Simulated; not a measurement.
# NdAg2, r2SCAN: a self-consistent calculation at fixed positions

Program: an electronic-structure code (development build), plane waves with its own PAW datasets. The cell is a known structure type with other elements put in, then strained and with its atoms displaced. It was generated, and needn't be a real material.

## Input

Lengths are in Å, energies in eV and positions fractional. Keys for the starting density, mixing and convergence are left out.

```yaml
crystal:
  lattice:
    - [2.434143, 4.259747, -0.013922]
    - [-2.425414, 4.254708, 0.005516]
    - [-0.027943, -0.006977, 6.982775]
  atoms:
    - { symbol: Nd, position: [0.94568, 0.976724, 0.940369] }
    - { symbol: Ag, position: [0.367315, 0.357062, 0.49652] }
    - { symbol: Ag, position: [0.67275, 0.658887, 0.497183] }
kpoints:
  mp_grid: { grid: [4, 4, 3], shift: [0.0, 0.5, 0.5] }
magnetization:
  spin_polarized: false
scf:
  occupations: { method: fermi_dirac }
  lower_state_search: standard
hamiltonian:
  pseudopotentials: { kind: paw }
  xc: r2scan
basis:
  ecutwfc: 500
```

## Result

- Free energy: -22547.3844 eV per cell, -7515.7948 eV per atom (its zero depends on the PAW datasets)
- Energy extrapolated to zero smearing: -22547.1608 eV per cell
- Valence electrons: 52
- k-points at the start of the run: 24
- Spin: not polarised

Electrons near each atom are the smooth valence density's integral over a sphere (radii in Å: Nd 1.40, Ag 1.40). The spheres may overlap, only waves up to 11 Å⁻¹ are summed, and the values aren't ionic charges.

| Atom | Electrons |
|---|---|
| Nd 1 | 11.35 |
| Ag 2 | 17.94 |
| Ag 3 | 17.94 |

Long-wave Fourier components of the smooth valence density, as its integral over the cell times exp(-iG·r), in electrons:

| h k l | d, Å | Re | Im |
|---|---|---|---|
| 0 0 1 | 6.983 | -24.3 | 3.61 |
| 1 1 0 | 4.257 | -2.05 | 5.99 |
| 1 0 0 | 4.224 | -9.05 | 5.21 |
| 0 1 0 | 4.217 | -9.02 | 2.19 |
| 1 1 -1 | 3.638 | 17.1 | -0.91 |
| 1 1 1 | 3.632 | 14.5 | 4.57 |
| 1 0 -1 | 3.627 | 24.2 | -2.63 |
| 0 1 1 | 3.619 | 23.4 | 3.44 |
| 1 0 1 | 3.602 | 22.1 | 3.46 |
| 0 1 -1 | 3.600 | 24.2 | -2.93 |
| 0 0 2 | 3.491 | 33.5 | 6.42 |
| 1 1 -2 | 2.702 | -1.67 | 0.08 |
| 1 0 -2 | 2.702 | -7.82 | -0.14 |
| 0 1 2 | 2.697 | -9.75 | 4.77 |

This state isn't known to be the ground state.
